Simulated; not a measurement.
# S4Yb2Na2, PBE +U: a self-consistent calculation at fixed positions

Program: an electronic-structure code (development build), plane waves with its own PAW datasets. The cell is strained, with displaced atoms. It was generated, and needn't be a real material.

## Input

Lengths are in Å, energies in eV and positions fractional. Keys for the starting density, mixing and convergence are left out.

```yaml
crystal:
  lattice:
    - [6.016754, 3.40062, -0.11367]
    - [-1.955329, 3.313575, 0.013718]
    - [-2.089058, 1.054325, 7.002631]
  atoms:
    - { symbol: S, position: [0.128375, 0.578701, 0.79217] }
    - { symbol: S, position: [0.618158, 0.132105, 0.77491] }
    - { symbol: S, position: [0.357474, 0.885597, 0.206995] }
    - { symbol: S, position: [0.876033, 0.37523, 0.225913] }
    - { symbol: Yb, position: [0.012664, 0.987135, 0.017564], spin: 1.0 }
    - { symbol: Yb, position: [0.503296, 0.559475, 0.996357], spin: -1.0 }
    - { symbol: Na, position: [0.26289, 0.230328, 0.512787] }
    - { symbol: Na, position: [0.755863, 0.739161, 0.496536] }
kpoints:
  mp_grid: { grid: [3, 5, 3], shift: [0.0, 0.5, 0.5] }
magnetization:
  spin_polarized: true
scf:
  occupations: { method: cold, width: 0.0229 }
hamiltonian:
  pseudopotentials: { kind: paw }
  xc: pbe
  hubbard:
    projectors: all-electron-ortho-atomic
    sites: [{ species: Yb, l: f, u_eff: 5.08 }]
basis:
  ecutwfc: 420
```

## Result

- Free energy: -34181.8869 eV per cell, -4272.7359 eV per atom (its zero depends on the PAW datasets)
- Energy extrapolated to zero smearing: -34181.8869 eV per cell
- Valence electrons: 90
- k-points at the start of the run: 23
- Spin: collinear
- Total spin moment of the cell: about 0.0 μB

Electrons near each atom are the smooth valence density's integral over a sphere (radii in Å: S 1.32, Yb 1.40, Na 1.40). The spheres may overlap, only waves up to 11 Å⁻¹ are summed, and the values aren't ionic charges. The spin moments are the program's own, from other spheres that don't overlap.

| Atom | Electrons | Spin moment, μB |
|---|---|---|
| S 1 | 5.38 | 0.01 |
| S 2 | 5.38 | -0.01 |
| S 3 | 5.45 | -0.01 |
| S 4 | 5.39 | 0.01 |
| Yb 5 | 21.96 | 0.86 |
| Yb 6 | 21.92 | -0.85 |
| Na 7 | 8.22 | 0.00 |
| Na 8 | 8.21 | 0.00 |

Long-wave Fourier components of the smooth valence density, as its integral over the cell times exp(-iG·r), in electrons:

| h k l | d, Å | Re | Im |
|---|---|---|---|
| 0 0 1 | 6.974 | 31.5 | -1.38 |
| 1 0 0 | 6.780 | -0.20 | -1.91 |
| 1 0 -1 | 5.414 | -0.28 | 1.43 |
| 1 0 1 | 4.449 | 0.66 | -5.36 |
| 0 1 1 | 3.715 | 2.09 | 5.29 |
| 0 1 0 | 3.702 | 1.00 | 7.01 |
| 0 0 2 | 3.487 | 36.5 | -3.89 |
| 2 0 0 | 3.390 | 20.2 | -1.90 |
| 1 0 -2 | 3.379 | 0.99 | 2.78 |
| 1 -1 -1 | 3.355 | 18.4 | 6.43 |
| 2 0 -1 | 3.312 | 35.7 | -3.98 |
| 1 1 0 | 3.298 | 18.4 | -7.21 |
| 1 -1 0 | 3.203 | 34.2 | 1.19 |
| 1 1 1 | 3.168 | 34.4 | -8.75 |

This state isn't known to be the ground state.
